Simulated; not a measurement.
# LiSn2, a composed functional: a self-consistent calculation at fixed positions

Program: an electronic-structure code (development build), plane waves with its own PAW datasets. The cell is a known structure type with other elements put in, then strained and with its atoms displaced. It was generated, and needn't be a real material.

## Input

Lengths are in Å, energies in eV and positions fractional. Keys for the starting density, mixing and convergence are left out.

```yaml
crystal:
  lattice:
    - [-0.032692, 3.356766, 3.301308]
    - [3.329865, -0.039014, 3.307629]
    - [3.318795, 3.352018, -0.027943]
  atoms:
    - { symbol: Li, position: [0.473439, 0.523949, 0.506129] }
    - { symbol: Sn, position: [0.987208, 0.021931, 0.992062] }
    - { symbol: Sn, position: [0.261673, 0.248761, 0.25315] }
kpoints:
  mp_grid: { grid: [5, 5, 5], shift: [0.0, 0.0, 0.0] }
magnetization:
  spin_polarized: false
scf:
  occupations: { method: fermi_dirac }
  lower_state_search: "off"
hamiltonian:
  pseudopotentials: { kind: paw }
  xc: { exchange: r2scan, correlation: pbesol }
basis:
  ecutwfc: 500
```

## Result

- Free energy: -12301.0978 eV per cell, -4100.3659 eV per atom (its zero depends on the PAW datasets)
- Energy extrapolated to zero smearing: -12301.0640 eV per cell
- Valence electrons: 31
- k-points at the start of the run: 63
- Spin: not polarised

Electrons near each atom are the smooth valence density's integral over a sphere (radii in Å: Li 1.40, Sn 1.40). The spheres may overlap, only waves up to 11 Å⁻¹ are summed, and the values aren't ionic charges.

| Atom | Electrons |
|---|---|
| Li 1 | 2.57 |
| Sn 2 | 12.25 |
| Sn 3 | 12.37 |

Long-wave Fourier components of the smooth valence density, as its integral over the cell times exp(-iG·r), in electrons:

| h k l | d, Å | Re | Im |
|---|---|---|---|
| 0 1 0 | 3.883 | 7.80 | -10.9 |
| 1 0 0 | 3.873 | 7.02 | -9.40 |
| 0 0 1 | 3.866 | 7.56 | -9.29 |
| 1 1 1 | 3.823 | 8.56 | 9.73 |
| 1 0 1 | 3.373 | 1.82 | 2.25 |
| 0 1 1 | 3.340 | 1.80 | -1.03 |
| 1 1 0 | 3.318 | 1.86 | 0.12 |
| 1 -1 0 | 2.389 | 14.4 | 1.39 |
| 0 1 -1 | 2.378 | 14.4 | -1.21 |
| 1 0 -1 | 2.362 | 14.4 | 0.18 |
| 1 1 2 | 2.358 | 14.3 | -0.49 |
| 2 1 1 | 2.354 | 14.2 | -0.30 |
| 1 2 1 | 2.346 | 14.1 | -1.68 |
| 1 -1 1 | 2.041 | 3.16 | -4.26 |

This state isn't known to be the ground state.
